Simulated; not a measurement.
# Eu3Pt7Si2, PBE: a self-consistent calculation at fixed positions

Program: an electronic-structure code (development build), plane waves with its own PAW datasets. The cell is a known structure type with other elements put in, then strained and with its atoms displaced. It was generated, and needn't be a real material.

## Input

Lengths are in Å, energies in eV and positions fractional. Keys for the starting density, mixing and convergence are left out.

```yaml
crystal:
  lattice:
    - [5.681926, 0.001375, -0.005767]
    - [-2.839772, 4.909661, -0.000957]
    - [-2.8485, 1.629991, 7.818998]
  atoms:
    - { symbol: Eu, position: [0.144471, 0.858613, 0.431496] }
    - { symbol: Eu, position: [0.860426, 0.147258, 0.567164] }
    - { symbol: Eu, position: [0.997343, 0.00107, 0.003401] }
    - { symbol: Pt, position: [0.554969, 0.43041, 0.201683] }
    - { symbol: Pt, position: [0.563554, 0.932252, 0.197274] }
    - { symbol: Pt, position: [0.07195, 0.444205, 0.193999] }
    - { symbol: Pt, position: [0.434216, 0.567026, 0.802352] }
    - { symbol: Pt, position: [0.932233, 0.57129, 0.801848] }
    - { symbol: Pt, position: [0.448924, 0.068884, 0.804165] }
    - { symbol: Pt, position: [0.501525, 0.50053, 0.49653] }
    - { symbol: Si, position: [0.327228, 0.658382, 0.996498] }
    - { symbol: Si, position: [0.665786, 0.332967, 0.006744] }
kpoints:
  mp_grid: { grid: [4, 4, 3], shift: [0.0, 0.0, 0.5] }
magnetization:
  spin_polarized: false
scf:
  occupations: { method: fermi_dirac }
  lower_state_search: "off"
hamiltonian:
  pseudopotentials: { kind: paw }
  xc: pbe
basis:
  ecutwfc: 420
```

## Result

- Free energy: -115222.1058 eV per cell, -9601.8421 eV per atom (its zero depends on the PAW datasets)
- Energy extrapolated to zero smearing: -115220.7752 eV per cell
- Valence electrons: 185
- k-points at the start of the run: 26
- Spin: not polarised

Electrons near each atom are the smooth valence density's integral over a sphere (radii in Å: Eu 1.40, Pt 1.40, Si 1.40). The spheres may overlap, only waves up to 11 Å⁻¹ are summed, and the values aren't ionic charges.

| Atom | Electrons |
|---|---|
| Eu 1 | 14.73 |
| Eu 2 | 14.72 |
| Eu 3 | 14.80 |
| Pt 4 | 17.32 |
| Pt 5 | 17.29 |
| Pt 6 | 17.34 |
| Pt 7 | 17.30 |
| Pt 8 | 17.28 |
| Pt 9 | 17.26 |
| Pt 10 | 16.90 |
| Si 11 | 5.33 |
| Si 12 | 5.16 |

Long-wave Fourier components of the smooth valence density, as its integral over the cell times exp(-iG·r), in electrons:

| h k l | d, Å | Re | Im |
|---|---|---|---|
| 0 0 1 | 7.817 | 9.78 | -0.91 |
| 1 -1 -1 | 4.813 | -14.9 | 2.22 |
| 1 0 0 | 4.812 | -15.5 | -0.15 |
| 0 1 0 | 4.808 | -14.8 | 0.60 |
| 1 0 -1 | 4.540 | 1.80 | -0.66 |
| 1 -1 0 | 4.533 | -0.43 | 0.75 |
| 0 1 1 | 4.527 | -0.25 | 0.55 |
| 0 0 2 | 3.909 | -18.3 | 0.30 |
| 1 -1 -2 | 3.769 | 3.58 | -0.03 |
| 0 1 -1 | 3.767 | 4.46 | 0.21 |
| 1 0 1 | 3.764 | 2.05 | 0.32 |
| 1 0 -2 | 3.399 | 7.74 | 2.10 |
| 1 -1 1 | 3.392 | 3.42 | -0.18 |
| 0 1 2 | 3.389 | 5.00 | -1.30 |

This state isn't known to be the ground state.
